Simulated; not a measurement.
# Zn2Zr2La3Co2N3B2, BLYP: a self-consistent calculation at fixed positions

Program: an electronic-structure code (development build), plane waves with its own PAW datasets. The cell is a stack of two films. It was generated, and needn't be a real material.

## Input

Lengths are in Å, energies in eV and positions fractional. Keys for the starting density, mixing and convergence are left out.

```yaml
crystal:
  lattice:
    - [3.527072, 0.018769, -0.037643]
    - [0.018769, 3.481049, 0.005317]
    - [-0.192435, 0.02718, 17.837498]
  atoms:
    - { symbol: Zn, position: [0.201411, 0.103026, 0.038857] }
    - { symbol: Zn, position: [0.215941, 0.0662, 0.197808] }
    - { symbol: Zr, position: [0.709564, 0.596228, 0.122974] }
    - { symbol: Zr, position: [0.733454, 0.582639, 0.291813] }
    - { symbol: La, position: [0.175503, 0.771494, 0.440991] }
    - { symbol: La, position: [0.670586, 0.29011, 0.75278] }
    - { symbol: Co, position: [0.170731, 0.282705, 0.592389], spin: 3.0 }
    - { symbol: Co, position: [0.668752, 0.794349, 0.601521], spin: -3.0 }
    - { symbol: "N", position: [0.201402, 0.777315, 0.756624] }
    - { symbol: "N", position: [0.679886, 0.288404, 0.4386] }
    - { symbol: La, position: [0.175277, 0.785195, 0.910787] }
    - { symbol: "N", position: [0.666873, 0.269155, 0.909396] }
    - { symbol: B, position: [0.182855, 0.809306, 0.666367] }
    - { symbol: B, position: [0.670553, 0.283706, 0.521552] }
kpoints:
  mp_grid: { grid: [5, 5, 1], shift: [0.0, 0.0, 0.0] }
magnetization:
  spin_polarized: true
scf:
  occupations: { method: fermi_dirac }
hamiltonian:
  pseudopotentials: { kind: paw }
  xc: blyp
basis:
  ecutwfc: 420
```

## Result

- Free energy: -45599.9346 eV per cell, -3257.1382 eV per atom (its zero depends on the PAW datasets)
- Energy extrapolated to zero smearing: -45599.7717 eV per cell
- Valence electrons: 136
- k-points at the start of the run: 13
- Spin: collinear
- Total spin moment of the cell: about -0.5 μB

Electrons near each atom are the smooth valence density's integral over a sphere (radii in Å: Zn 1.40, Zr 1.40, La 1.40, Co 1.39, N 1.02, B 1.15). The spheres may overlap, only waves up to 11 Å⁻¹ are summed, and the values aren't ionic charges. The spin moments are the program's own, from other spheres that don't overlap.

| Atom | Electrons | Spin moment, μB |
|---|---|---|
| Zn 1 | 11.39 | 0.00 |
| Zn 2 | 11.47 | 0.00 |
| Zr 3 | 10.03 | 0.00 |
| Zr 4 | 9.98 | -0.03 |
| La 5 | 8.48 | 0.00 |
| La 6 | 8.44 | 0.00 |
| Co 7 | 17.06 | -0.26 |
| Co 8 | 17.07 | -0.28 |
| N 9 | 5.03 | 0.00 |
| N 10 | 5.11 | 0.00 |
| La 11 | 8.48 | 0.00 |
| N 12 | 4.81 | 0.00 |
| B 13 | 3.16 | 0.01 |
| B 14 | 3.37 | 0.01 |

Long-wave Fourier components of the smooth valence density, as its integral over the cell times exp(-iG·r), in electrons:

| h k l | d, Å | Re | Im |
|---|---|---|---|
| 0 0 1 | 17.834 | -12.2 | 6.82 |
| 0 0 2 | 8.917 | 6.78 | -27.9 |
| 0 0 3 | 5.945 | -0.66 | 18.1 |
| 0 0 4 | 4.459 | -12.9 | -6.08 |
| 0 0 5 | 3.567 | 20.3 | 0.24 |
| 1 0 0 | 3.526 | 1.70 | -5.66 |
| 0 1 0 | 3.481 | 4.97 | -0.85 |
| 1 0 -1 | 3.474 | 1.45 | -6.68 |
| 1 0 1 | 3.445 | 3.01 | -10.4 |
| 0 1 1 | 3.418 | 7.85 | -2.29 |
| 0 1 -1 | 3.414 | 6.76 | -4.36 |
| 1 0 -2 | 3.304 | 7.88 | -6.62 |
| 1 0 2 | 3.255 | -2.49 | -7.46 |
| 0 1 2 | 3.246 | 1.67 | -12.9 |

This state isn't known to be the ground state.
